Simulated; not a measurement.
# O6W2, r2SCAN with spin-orbit coupling: a self-consistent calculation at fixed positions

Program: an electronic-structure code (development build), plane waves with its own PAW datasets. The cell is strained, with displaced atoms. It was generated, and needn't be a real material.

## Input

Lengths are in Å, energies in eV and positions fractional. Keys for the starting density, mixing and convergence are left out.

```yaml
crystal:
  lattice:
    - [5.46824993, -0.01964713, -0.00511106]
    - [-0.01964713, 5.56635671, 0.00854177]
    - [-0.00344385, 0.00575547, 3.67826457]
  atoms:
    - { symbol: O, position: [0.24914767, 0.24730513, 0.48147409] }
    - { symbol: O, position: [0.76745367, 0.75566437, 0.52280552] }
    - { symbol: W, position: [0.24979396, 0.24823972, 0.91624622], spin: 1, spin_axis: [-0.00094, 0.00156, 1.0] }
    - { symbol: W, position: [0.74325558, 0.75543361, 0.08329142], spin: 1, spin_axis: [-0.00094, 0.00156, 1.0] }
    - { symbol: O, position: [0.99653318, 0.99328076, 0.99952389] }
    - { symbol: O, position: [0.51305982, 0.99931129, 0.98454575] }
    - { symbol: O, position: [0.49961005, 0.49436133, 0.00544743] }
    - { symbol: O, position: [0.00698571, 0.49134192, 0.99181107] }
kpoints:
  mp_grid: { grid: [4, 3, 5], shift: [0.5, 0.0, 0.5] }
magnetization:
  noncollinear: true
  spin_orbit: true
scf:
  occupations: { method: fermi_dirac }
hamiltonian:
  pseudopotentials: { kind: paw_fr }
  xc: r2scan
basis:
  ecutwfc: 500
```

## Result

- Free energy: -24158.1582 eV per cell, -3019.7698 eV per atom (its zero depends on the PAW datasets)
- Energy extrapolated to zero smearing: -24158.1576 eV per cell
- Valence electrons: 64
- k-points at the start of the run: 60
- Spin: spinor wavefunctions, with every site's spin moment under 0.01 μB

Electrons near each atom are the smooth valence density's integral over a sphere (radii in Å: O 0.95, W 1.40). The spheres may overlap, only waves up to 11 Å⁻¹ are summed, and the values aren't ionic charges.

| Atom | Electrons |
|---|---|
| O 1 | 6.09 |
| O 2 | 6.05 |
| W 3 | 13.82 |
| W 4 | 13.76 |
| O 5 | 5.76 |
| O 6 | 5.78 |
| O 7 | 5.76 |
| O 8 | 5.72 |

Long-wave Fourier components of the smooth valence density, as the integral over the cell of the density times exp(-iG·r), in electrons:

| h k l | d, Å | Re | Im |
|---|---|---|---|
| 0 1 0 | 5.566 | 0.77 | -0.26 |
| 1 0 0 | 5.468 | 0.24 | 0.28 |
| 1 -1 0 | 3.915 | 27.9 | 0.89 |
| 1 1 0 | 3.887 | -27.7 | 1.32 |
| 0 0 1 | 3.678 | 24.9 | 0.75 |
| 0 1 1 | 3.073 | 6.21 | 0.12 |
| 0 1 -1 | 3.064 | -6.11 | -0.47 |
| 1 0 -1 | 3.055 | -6.85 | 0.11 |
| 1 0 1 | 3.049 | 5.35 | 0.48 |
| 0 2 0 | 2.783 | -4.43 | 1.70 |
| 2 0 0 | 2.734 | -4.24 | -0.59 |
| 1 -1 -1 | 2.685 | 2.30 | 1.92 |
| 1 -1 1 | 2.676 | 2.76 | 0.70 |
| 1 1 1 | 2.673 | -2.55 | -0.78 |

This state isn't known to be the ground state.
